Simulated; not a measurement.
# Ni6Zr2, PBE: a self-consistent calculation at fixed positions

Program: an electronic-structure code (development build), plane waves with its own PAW datasets. The cell is a slab in vacuum. It was generated, and needn't be a real material.

## Input

Lengths are in Å, energies in eV and positions fractional. Keys for the starting density, mixing and convergence are left out.

```yaml
crystal:
  lattice:
    - [5.354261, 0.0, 0.0]
    - [0.058375, -4.349295, 0.0]
    - [0.0, 0.0, 20.2923133]
  atoms:
    - { symbol: Ni, position: [0.475096, 0.293241, 0.52639441], spin: 2.0 }
    - { symbol: Ni, position: [0.71483, 0.737847, 0.58112218], spin: 2.0 }
    - { symbol: Ni, position: [0.237841, 0.289299, 0.41887782], spin: 2.0 }
    - { symbol: Ni, position: [0.01371, 0.721504, 0.44806683], spin: 2.0 }
    - { symbol: Ni, position: [0.774794, 0.266979, 0.42443038], spin: 2.0 }
    - { symbol: Ni, position: [0.279963, 0.756025, 0.57812831], spin: 2.0 }
    - { symbol: Zr, position: [0.968107, 0.226262, 0.52317433], spin: 0.0 }
    - { symbol: Zr, position: [0.453775, 0.736865, 0.46476113], spin: 0.0 }
kpoints:
  mp_grid: { grid: [4, 4, 1], shift: [0.0, 0.5, 0.0] }
magnetization:
  spin_polarized: true
scf:
  occupations: { method: fermi_dirac }
hamiltonian:
  pseudopotentials: { kind: paw }
  xc: pbe
efield:
  axis: 3
  dipole_correction: true
  amplitude: -0.018
basis:
  ecutwfc: 420
```

## Result

- Free energy: -43402.6930 eV per cell, -5425.3366 eV per atom (its zero depends on the PAW datasets)
- Energy extrapolated to zero smearing: -43402.5721 eV per cell
- Valence electrons: 132
- k-points at the start of the run: 8
- Spin: collinear, with every site's spin moment under 0.01 μB

Electrons near each atom are the smooth valence density's integral over a sphere (radii in Å: Ni 1.38, Zr 1.40). The spheres may overlap, only waves up to 11 Å⁻¹ are summed, and the values aren't ionic charges.

| Atom | Electrons |
|---|---|
| Ni 1 | 17.92 |
| Ni 2 | 17.42 |
| Ni 3 | 17.72 |
| Ni 4 | 17.82 |
| Ni 5 | 17.74 |
| Ni 6 | 17.50 |
| Zr 7 | 10.24 |
| Zr 8 | 10.36 |

Long-wave Fourier components of the smooth valence density, as its integral over the cell times exp(-iG·r), in electrons:

| h k l | d, Å | Re | Im |
|---|---|---|---|
| 0 0 1 | 20.292 | -121 | -3.40 |
| 0 0 2 | 10.146 | 89.4 | 6.18 |
| 0 0 3 | 6.764 | -47.3 | -7.83 |
| 1 0 0 | 5.354 | -2.51 | -5.05 |
| 1 0 1 | 5.177 | 1.01 | -4.93 |
| 1 0 -1 | 5.177 | 4.28 | 14.3 |
| 0 0 4 | 5.073 | 4.64 | 8.06 |
| 1 0 2 | 4.735 | -0.53 | 13.6 |
| 1 0 -2 | 4.735 | -5.63 | -21.2 |
| 0 1 0 | 4.349 | -12.6 | 0.89 |
| 0 1 1 | 4.253 | -7.26 | 2.83 |
| 0 1 -1 | 4.253 | 30.4 | -2.82 |
| 1 0 3 | 4.198 | 1.50 | -19.4 |
| 1 0 -3 | 4.198 | 6.16 | 24.4 |

This state isn't known to be the ground state.
